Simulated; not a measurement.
# Hg2Nd2, PBE: a self-consistent calculation at fixed positions

Program: an electronic-structure code (development build), plane waves with its own PAW datasets. The cell is a known structure type with other elements put in, at an estimated volume. It was generated, and needn't be a real material.

## Input

Lengths are in Å, energies in eV and positions fractional. Keys for the starting density, mixing and convergence are left out.

```yaml
crystal:
  lattice:
    - [3.7601093, 0.0, 3.7601093]
    - [0.0, 3.7601093, 0.0]
    - [3.7601093, 0.0, -3.7601093]
  atoms:
    - { symbol: Hg, position: [0.0, 0.0, 0.0] }
    - { symbol: Hg, position: [0.5, 0.0, 0.5] }
    - { symbol: Nd, position: [0.0, 0.5, 0.5], spin: 3.0 }
    - { symbol: Nd, position: [0.5, 0.5, 0.0], spin: -3.0 }
kpoints:
  mp_grid: { grid: [4, 5, 4], shift: [0.5, 0.0, 0.5] }
magnetization:
  spin_polarized: true
scf:
  occupations: { method: gaussian, width: 0.0171 }
hamiltonian:
  pseudopotentials: { kind: paw }
  xc: pbe
basis:
  ecutwfc: 420
```

## Result

- Free energy: -42290.7192 eV per cell, -10572.6798 eV per atom (its zero depends on the PAW datasets)
- Energy extrapolated to zero smearing: -42290.7179 eV per cell
- Valence electrons: 68
- k-points at the start of the run: 40 (the crystal's symmetry wasn't imposed)
- Spin: collinear
- Total spin moment of the cell: about 0.0 μB

Electrons near each atom are the smooth valence density's integral over a sphere (radii in Å: Hg 1.40, Nd 1.40). The spheres may overlap, only waves up to 11 Å⁻¹ are summed, and the values aren't ionic charges. The spin moments are the program's own, from other spheres that don't overlap.

| Atom | Electrons | Spin moment, μB |
|---|---|---|
| Hg 1 | 18.70 | 0.00 |
| Hg 2 | 18.70 | 0.00 |
| Nd 3 | 11.58 | 3.48 |
| Nd 4 | 11.58 | -3.48 |

Long-wave Fourier components of the smooth valence density, as its integral over the cell times exp(-iG·r), in electrons:

| h k l | d, Å | Re | Im |
|---|---|---|---|
| 0 1 0 | 3.760 | 12.7 | 0.00 |
| 1 0 1 | 3.760 | 12.7 | 0.00 |
| 1 0 -1 | 3.760 | 12.7 | 0.00 |
| 0 0 2 | 2.659 | 33.5 | 0.00 |
| 1 1 1 | 2.659 | 33.5 | 0.00 |
| 1 1 -1 | 2.659 | 33.5 | 0.00 |
| 1 -1 1 | 2.659 | 33.5 | 0.00 |
| 1 -1 -1 | 2.659 | 33.5 | 0.00 |
| 2 0 0 | 2.659 | 33.5 | 0.00 |
| 0 1 2 | 2.171 | 9.31 | 0.00 |
| 0 1 -2 | 2.171 | 9.31 | 0.00 |
| 2 1 0 | 2.171 | 9.31 | 0.00 |
| 2 -1 0 | 2.171 | 9.32 | 0.00 |
| 0 2 0 | 1.880 | 19.3 | 0.00 |

This state isn't known to be the ground state. An open f shell has many self-consistent states, and a run often ends in a higher one.
